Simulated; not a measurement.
# TmSe, a composed functional: a self-consistent calculation at fixed positions

Program: an electronic-structure code (development build), plane waves with its own PAW datasets. The cell matches entry 1538171 of the Crystallography Open Database, at 0.960 times its volume per atom.

## Input

Lengths are in Å, energies in eV and positions fractional. Keys for the starting density, mixing and convergence are left out.

```yaml
crystal:
  lattice:
    - [0.0, 2.78191307, 2.78191307]
    - [2.78191307, 0.0, 2.78191307]
    - [2.78191307, 2.78191307, 0.0]
  atoms:
    - { symbol: Tm, position: [0.5, 0.5, 0.5] }
    - { symbol: Se, position: [0.0, 0.0, 0.0] }
kpoints:
  mp_grid: { grid: [6, 6, 6], shift: [0.0, 0.0, 0.0] }
magnetization:
  spin_polarized: false
scf:
  occupations: { method: fermi_dirac }
  lower_state_search: "off"
hamiltonian:
  pseudopotentials: { kind: paw }
  xc:
    exchange: { pbe: { weight: 1.0, kappa: 0.464, mu: 0.2208 } }
    correlation: pbe
basis:
  ecutwfc: 420
```

## Result

- Free energy: -18362.7979 eV per cell, -9181.3990 eV per atom (its zero depends on the PAW datasets)
- Energy extrapolated to zero smearing: -18362.6292 eV per cell
- Valence electrons: 39
- k-points at the start of the run: 16
- Spin: not polarised

Electrons near each atom are the smooth valence density's integral over a sphere (radii in Å: Tm 1.40, Se 1.40). The spheres may overlap, only waves up to 11 Å⁻¹ are summed, and the values aren't ionic charges.

| Atom | Electrons |
|---|---|
| Tm 1 | 20.98 |
| Se 2 | 15.26 |

Long-wave Fourier components of the smooth valence density, as its integral over the cell times exp(-iG·r), in electrons:

| h k l | d, Å | Re | Im |
|---|---|---|---|
| 0 0 1 | 3.212 | -5.00 | 0.00 |
| 0 1 0 | 3.212 | -5.00 | 0.00 |
| 1 0 0 | 3.212 | -5.00 | 0.00 |
| 1 1 1 | 3.212 | -5.00 | 0.00 |
| 0 1 1 | 2.782 | 25.5 | 0.00 |
| 1 0 1 | 2.782 | 25.5 | 0.00 |
| 1 1 0 | 2.782 | 25.5 | 0.00 |
| 0 1 -1 | 1.967 | 19.1 | 0.00 |
| 1 0 -1 | 1.967 | 19.1 | 0.00 |
| 1 1 2 | 1.967 | 19.1 | 0.00 |
| 1 2 1 | 1.967 | 19.1 | 0.00 |
| 1 -1 0 | 1.967 | 19.1 | 0.00 |
| 2 1 1 | 1.967 | 19.1 | 0.00 |
| 0 1 2 | 1.678 | -3.17 | 0.00 |

This state isn't known to be the ground state.
